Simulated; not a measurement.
# TlS2Cr, PBE with spin-orbit coupling: a self-consistent calculation at fixed positions

Program: an electronic-structure code (development build), plane waves with its own PAW datasets. The cell is strained, with displaced atoms. It was generated, and needn't be a real material.

## Input

Lengths are in Å, energies in eV and positions fractional. Keys for the starting density, mixing and convergence are left out.

```yaml
crystal:
  lattice:
    - [3.676922, -0.063295, 0.024704]
    - [-1.893276, 3.160515, -0.001334]
    - [-1.805714, 1.100875, 7.436748]
  atoms:
    - { symbol: Tl, position: [0.203655, 0.846276, 0.497242] }
    - { symbol: S, position: [0.340767, 0.547251, 0.163739] }
    - { symbol: Cr, position: [0.974552, 0.942326, 0.034825], spin: 3, spin_axis: [-0.23355, 0.14239, 0.96186] }
    - { symbol: S, position: [0.618919, 0.388652, 0.839258] }
kpoints:
  mp_grid: { grid: [6, 6, 3], shift: [0.0, 0.5, 0.0] }
magnetization:
  noncollinear: true
  spin_orbit: true
scf:
  occupations: { method: methfessel_paxton, width: 0.0455 }
hamiltonian:
  pseudopotentials: { kind: paw_fr }
  xc: pbe
basis:
  ecutwfc: 420
```

## Result

- Free energy: -16663.7377 eV per cell, -4165.9344 eV per atom (its zero depends on the PAW datasets)
- Energy extrapolated to zero smearing: -16663.7377 eV per cell
- Valence electrons: 39
- k-points at the start of the run: 108
- Spin: spinor wavefunctions
- Total spin moment of the cell: about (0.5, 0.6, 2.8) μB

Electrons near each atom are the smooth valence density's integral over a sphere (radii in Å: Tl 1.40, S 1.32, Cr 1.40). The spheres may overlap, only waves up to 11 Å⁻¹ are summed, and the values aren't ionic charges. The spin moments are the program's own, under a smooth weight round each atom that overlaps its neighbours', so an atom can show some of a neighbour's spin and they needn't add up to the total.

| Atom | Electrons | Spin moment (x, y, z), μB |
|---|---|---|
| Tl 1 | 11.17 | 0.00, 0.00, 0.02 |
| S 2 | 5.50 | 0.01, 0.01, 0.05 |
| Cr 3 | 13.44 | 0.48, 0.56, 2.47 |
| S 4 | 5.25 | -0.01, -0.01, -0.03 |

Long-wave Fourier components of the smooth valence density, as its integral over the cell times exp(-iG·r), in electrons:

| h k l | d, Å | Re | Im |
|---|---|---|---|
| 0 0 1 | 7.445 | 6.68 | -3.01 |
| 0 0 2 | 3.722 | 14.6 | -4.07 |
| 1 -1 -1 | 3.181 | 10.1 | 6.10 |
| 1 -1 0 | 3.099 | 6.01 | -7.57 |
| 1 0 0 | 3.098 | 7.91 | -5.79 |
| 0 1 0 | 3.094 | 8.15 | 8.28 |
| 0 1 1 | 3.017 | 5.16 | -4.50 |
| 1 0 -1 | 2.994 | 8.46 | 10.3 |
| 1 -1 -2 | 2.778 | 0.09 | -2.51 |
| 1 0 1 | 2.743 | 2.52 | 4.94 |
| 0 1 -1 | 2.720 | 0.01 | -1.03 |
| 1 -1 1 | 2.621 | 15.1 | 0.87 |
| 0 1 2 | 2.571 | 14.5 | 4.79 |
| 1 0 -2 | 2.540 | 11.8 | -0.28 |

This state isn't known to be the ground state.
